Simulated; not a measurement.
# Li2SiMg, a composed functional: a self-consistent calculation at fixed positions

Program: an electronic-structure code (development build), plane waves with its own PAW datasets. The cell is a known structure type with other elements put in, at an estimated volume. It was generated, and needn't be a real material.

## Input

Lengths are in Å, energies in eV and positions fractional. Keys for the starting density, mixing and convergence are left out.

```yaml
crystal:
  lattice:
    - [0.0, 3.146559, 3.146559]
    - [3.146559, 0.0, 3.146559]
    - [3.146559, 3.146559, 0.0]
  atoms:
    - { symbol: Li, position: [0.25, 0.25, 0.25] }
    - { symbol: Li, position: [0.75, 0.75, 0.75] }
    - { symbol: Si, position: [0.5, 0.5, 0.5] }
    - { symbol: Mg, position: [0.0, 0.0, 0.0] }
kpoints:
  mp_grid: { grid: [5, 5, 5], shift: [0.0, 0.0, 0.0] }
magnetization:
  spin_polarized: false
scf:
  occupations: { method: fermi_dirac }
  lower_state_search: "off"
hamiltonian:
  pseudopotentials: { kind: paw }
  xc: { exchange: pbe, correlation: lda }
basis:
  ecutwfc: 420
```

## Result

- Free energy: -3001.3565 eV per cell, -750.3391 eV per atom (its zero depends on the PAW datasets)
- Energy extrapolated to zero smearing: -3001.3388 eV per cell
- Valence electrons: 20
- k-points at the start of the run: 10
- Spin: not polarised

Electrons near each atom are the smooth valence density's integral over a sphere (radii in Å: Li 1.40, Si 1.40, Mg 1.40). The spheres may overlap, only waves up to 11 Å⁻¹ are summed, and the values aren't ionic charges.

| Atom | Electrons |
|---|---|
| Li 1 | 2.90 |
| Li 2 | 2.90 |
| Si 3 | 3.24 |
| Mg 4 | 8.89 |

Long-wave Fourier components of the smooth valence density, as the integral over the cell of the density times exp(-iG·r), in electrons:

| h k l | d, Å | Re | Im |
|---|---|---|---|
| 0 0 1 | 3.633 | 5.86 | 0.00 |
| 0 1 0 | 3.633 | 5.86 | 0.00 |
| 1 0 0 | 3.633 | 5.86 | 0.00 |
| 1 1 1 | 3.633 | 5.86 | 0.00 |
| 0 1 1 | 3.147 | 4.66 | 0.00 |
| 1 0 1 | 3.147 | 4.66 | 0.00 |
| 1 1 0 | 3.147 | 4.66 | 0.00 |
| 1 2 1 | 2.225 | 9.42 | 0.00 |
| 2 1 1 | 2.225 | 9.42 | 0.00 |
| 0 1 -1 | 2.225 | 9.42 | 0.00 |
| 1 0 -1 | 2.225 | 9.42 | 0.00 |
| 1 1 2 | 2.225 | 9.42 | 0.00 |
| 1 -1 0 | 2.225 | 9.42 | 0.00 |
| 1 1 -1 | 1.897 | 5.69 | 0.00 |

This state isn't known to be the ground state.
